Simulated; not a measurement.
# Hf2I4Tl2Ga2S4, a composed functional: a self-consistent calculation at fixed positions

Program: an electronic-structure code (development build), plane waves with its own PAW datasets. The cell is a stack of two films. It was generated, and needn't be a real material.

## Input

Lengths are in Å, energies in eV and positions fractional. Keys for the starting density, mixing and convergence are left out.

```yaml
crystal:
  lattice:
    - [5.322847, 0.051025, 0.045185]
    - [-1.927818, -6.202871, -0.091245]
    - [0.094879, 0.136936, 10.979982]
  atoms:
    - { symbol: Hf, position: [0.746434, 0.409336, 0.126861] }
    - { symbol: Hf, position: [0.027546, 0.042978, 0.36683] }
    - { symbol: I, position: [0.456673, 0.854612, 0.16305] }
    - { symbol: I, position: [0.76001, 0.473218, 0.396607] }
    - { symbol: I, position: [0.023053, 0.973383, 0.092733] }
    - { symbol: I, position: [0.322242, 0.601723, 0.322623] }
    - { symbol: Tl, position: [0.920204, 0.578587, 0.597422] }
    - { symbol: Tl, position: [0.726662, 0.798113, 0.838027] }
    - { symbol: Ga, position: [0.248265, 0.275553, 0.843317] }
    - { symbol: Ga, position: [0.410086, 0.063944, 0.606469] }
    - { symbol: S, position: [0.571575, 0.245087, 0.793772] }
    - { symbol: S, position: [0.446355, 0.734843, 0.576034] }
    - { symbol: S, position: [0.087254, 0.119603, 0.655643] }
    - { symbol: S, position: [0.205571, 0.623572, 0.885495] }
kpoints:
  mp_grid: { grid: [4, 3, 2], shift: [0.5, 0.5, 0.0] }
magnetization:
  spin_polarized: false
scf:
  occupations: { method: fermi_dirac, width: 0.0115 }
  lower_state_search: "off"
hamiltonian:
  pseudopotentials: { kind: paw }
  xc: { exchange: r2scan, correlation: pbe }
basis:
  ecutwfc: 500
```

## Result

- Free energy: -95673.5886 eV per cell, -6833.8278 eV per atom (its zero depends on the PAW datasets)
- Energy extrapolated to zero smearing: -95673.5854 eV per cell
- Valence electrons: 196
- k-points at the start of the run: 12
- Spin: not polarised

Electrons near each atom are the smooth valence density's integral over a sphere (radii in Å: Hf 1.40, I 1.40, Tl 1.40, Ga 1.40, S 1.32). The spheres may overlap, only waves up to 11 Å⁻¹ are summed, and the values aren't ionic charges.

| Atom | Electrons |
|---|---|
| Hf 1 | 23.55 |
| Hf 2 | 23.55 |
| I 3 | 15.36 |
| I 4 | 15.37 |
| I 5 | 15.16 |
| I 6 | 15.37 |
| Tl 7 | 11.50 |
| Tl 8 | 11.23 |
| Ga 9 | 12.65 |
| Ga 10 | 12.66 |
| S 11 | 5.78 |
| S 12 | 5.41 |
| S 13 | 5.72 |
| S 14 | 5.26 |

Long-wave Fourier components of the smooth valence density, as its integral over the cell times exp(-iG·r), in electrons:

| h k l | d, Å | Re | Im |
|---|---|---|---|
| 0 0 1 | 10.976 | -6.26 | -31.3 |
| 0 1 0 | 6.183 | 2.25 | 1.51 |
| 0 0 2 | 5.488 | -14.1 | -2.99 |
| 0 1 -1 | 5.444 | -6.82 | -4.98 |
| 0 1 1 | 5.332 | 7.92 | 2.71 |
| 1 0 0 | 5.068 | 11.1 | 5.23 |
| 1 -1 0 | 4.684 | 12.0 | -19.8 |
| 1 0 1 | 4.617 | 3.89 | -2.24 |
| 1 0 -1 | 4.585 | -18.0 | 18.7 |
| 1 -1 1 | 4.350 | 2.99 | 10.6 |
| 1 -1 -1 | 4.267 | -0.24 | -1.90 |
| 0 1 -2 | 4.155 | -3.28 | 7.18 |
| 0 1 2 | 4.056 | 3.03 | -7.74 |
| 1 0 2 | 3.740 | 27.6 | 23.7 |

This state isn't known to be the ground state.
